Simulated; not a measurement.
# Pd4Sr2, a composed functional: a self-consistent calculation at fixed positions

Program: an electronic-structure code (development build), plane waves with its own PAW datasets. The cell is strained, with displaced atoms. It was generated, and needn't be a real material.

## Input

Lengths are in Å, energies in eV and positions fractional. Keys for the starting density, mixing and convergence are left out.

```yaml
crystal:
  lattice:
    - [0.056897, 3.787271, 3.778218]
    - [3.939981, -0.022214, 3.857329]
    - [3.784949, 3.71135, 0.132818]
  atoms:
    - { symbol: Pd, position: [0.602682, 0.663207, 0.595955] }
    - { symbol: Pd, position: [0.136794, 0.67644, 0.581066] }
    - { symbol: Pd, position: [0.605965, 0.632326, 0.156605] }
    - { symbol: Pd, position: [0.61114, 0.105798, 0.668532] }
    - { symbol: Sr, position: [0.032437, 0.994882, 0.971574] }
    - { symbol: Sr, position: [0.234186, 0.259087, 0.22312] }
kpoints:
  mp_grid: { grid: [3, 2, 3], shift: [0, 0, 0] }
magnetization:
  spin_polarized: false
scf:
  occupations: { method: fermi_dirac }
hamiltonian:
  pseudopotentials: { kind: paw }
  xc:
    exchange: pbe
    correlation: pbe
    exx: { coeff: 0.253, omega: 0.283 }
basis:
  ecutwfc: 420
```

## Result

The hybrid ran on the mesh above. Its free energy and density were then corrected to a 4×4×4 mesh, by adding the change that a PBE run showed between the two meshes.

- Free energy: -34997.1969 eV per cell, -5832.8661 eV per atom (its zero depends on the PAW datasets)
- Valence electrons: 92
- k-points at the start of the run: 10
- Spin: not polarised

Electrons near each atom are the smooth valence density's integral over a sphere (radii in Å: Pd 1.40, Sr 1.40). The spheres may overlap, only waves up to 11 Å⁻¹ are summed, and the values aren't ionic charges.

| Atom | Electrons |
|---|---|
| Pd 1 | 17.63 |
| Pd 2 | 17.69 |
| Pd 3 | 17.73 |
| Pd 4 | 17.56 |
| Sr 5 | 8.23 |
| Sr 6 | 8.22 |

Long-wave Fourier components of the smooth valence density, as its integral over the cell times exp(-iG·r), in electrons:

| h k l | d, Å | Re | Im |
|---|---|---|---|
| 0 1 0 | 4.462 | -6.23 | 21.1 |
| 1 1 1 | 4.429 | -19.5 | -9.99 |
| 1 0 0 | 4.342 | -17.7 | 8.26 |
| 0 0 1 | 4.227 | -16.1 | 10.6 |
| 0 1 1 | 3.829 | 3.87 | 0.05 |
| 1 0 1 | 3.759 | 0.33 | -1.10 |
| 1 1 0 | 3.747 | 2.01 | -2.48 |
| 1 2 1 | 2.756 | 7.08 | -4.61 |
| 1 -1 0 | 2.719 | 7.30 | 3.12 |
| 2 1 1 | 2.674 | 8.05 | 0.33 |
| 1 1 2 | 2.647 | 7.59 | 0.87 |
| 0 1 -1 | 2.634 | 5.74 | -17.2 |
| 1 0 -1 | 2.606 | 7.71 | 1.86 |
| 0 2 1 | 2.351 | 18.2 | 14.0 |

This state isn't known to be the ground state.
